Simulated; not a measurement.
# AlAs, r2SCANh: a self-consistent calculation at fixed positions

Program: an electronic-structure code (development build), plane waves with its own PAW datasets. The cell matches entry 9008830 of the Crystallography Open Database, at 1.050 times its volume per atom.

## Input

Lengths are in Å, energies in eV and positions fractional. Keys for the starting density, mixing and convergence are left out.

```yaml
crystal:
  lattice:
    - [0.0, 2.855708, 2.855708]
    - [2.855708, 0.0, 2.855708]
    - [2.855708, 2.855708, 0.0]
  atoms:
    - { symbol: Al, position: [0.0, 0.0, 0.0] }
    - { symbol: As, position: [0.25, 0.25, 0.25] }
kpoints:
  mp_grid: { grid: [3, 3, 3], shift: [0, 0, 0] }
magnetization:
  spin_polarized: false
scf:
  occupations: { method: fermi_dirac }
hamiltonian:
  pseudopotentials: { kind: paw }
  xc: r2scanh
basis:
  ecutwfc: 500
```

## Result

The hybrid ran on the mesh above. Its free energy and density were then corrected to a 6×6×6 mesh, by adding the change that an r2SCAN run showed between the two meshes.

- Free energy: -5405.8593 eV per cell, -2702.9297 eV per atom (its zero depends on the PAW datasets)
- Valence electrons: 18
- k-points at the start of the run: 4
- Spin: not polarised

Electrons near each atom are the smooth valence density's integral over a sphere (radii in Å: Al 1.40, As 1.40). The spheres may overlap, only waves up to 11 Å⁻¹ are summed, and the values aren't ionic charges.

| Atom | Electrons |
|---|---|
| Al 1 | 2.14 |
| As 2 | 14.34 |

Long-wave Fourier components of the smooth valence density, as its integral over the cell times exp(-iG·r), in electrons:

| h k l | d, Å | Re | Im |
|---|---|---|---|
| 0 1 0 | 3.297 | 0.66 | -10.8 |
| 1 0 0 | 3.297 | 0.66 | -10.8 |
| 0 0 1 | 3.297 | 0.66 | -10.8 |
| 1 1 1 | 3.297 | 0.66 | 10.8 |
| 0 1 1 | 2.856 | -9.40 | 0.00 |
| 1 0 1 | 2.856 | -9.40 | 0.00 |
| 1 1 0 | 2.856 | -9.40 | 0.00 |
| 0 1 -1 | 2.019 | 7.07 | 0.00 |
| 1 0 -1 | 2.019 | 7.07 | 0.00 |
| 1 1 2 | 2.019 | 7.07 | 0.00 |
| 1 2 1 | 2.019 | 7.07 | 0.00 |
| 1 -1 0 | 2.019 | 7.07 | 0.00 |
| 2 1 1 | 2.019 | 7.07 | 0.00 |
| 0 2 1 | 1.722 | -0.20 | 5.95 |

This state isn't known to be the ground state.
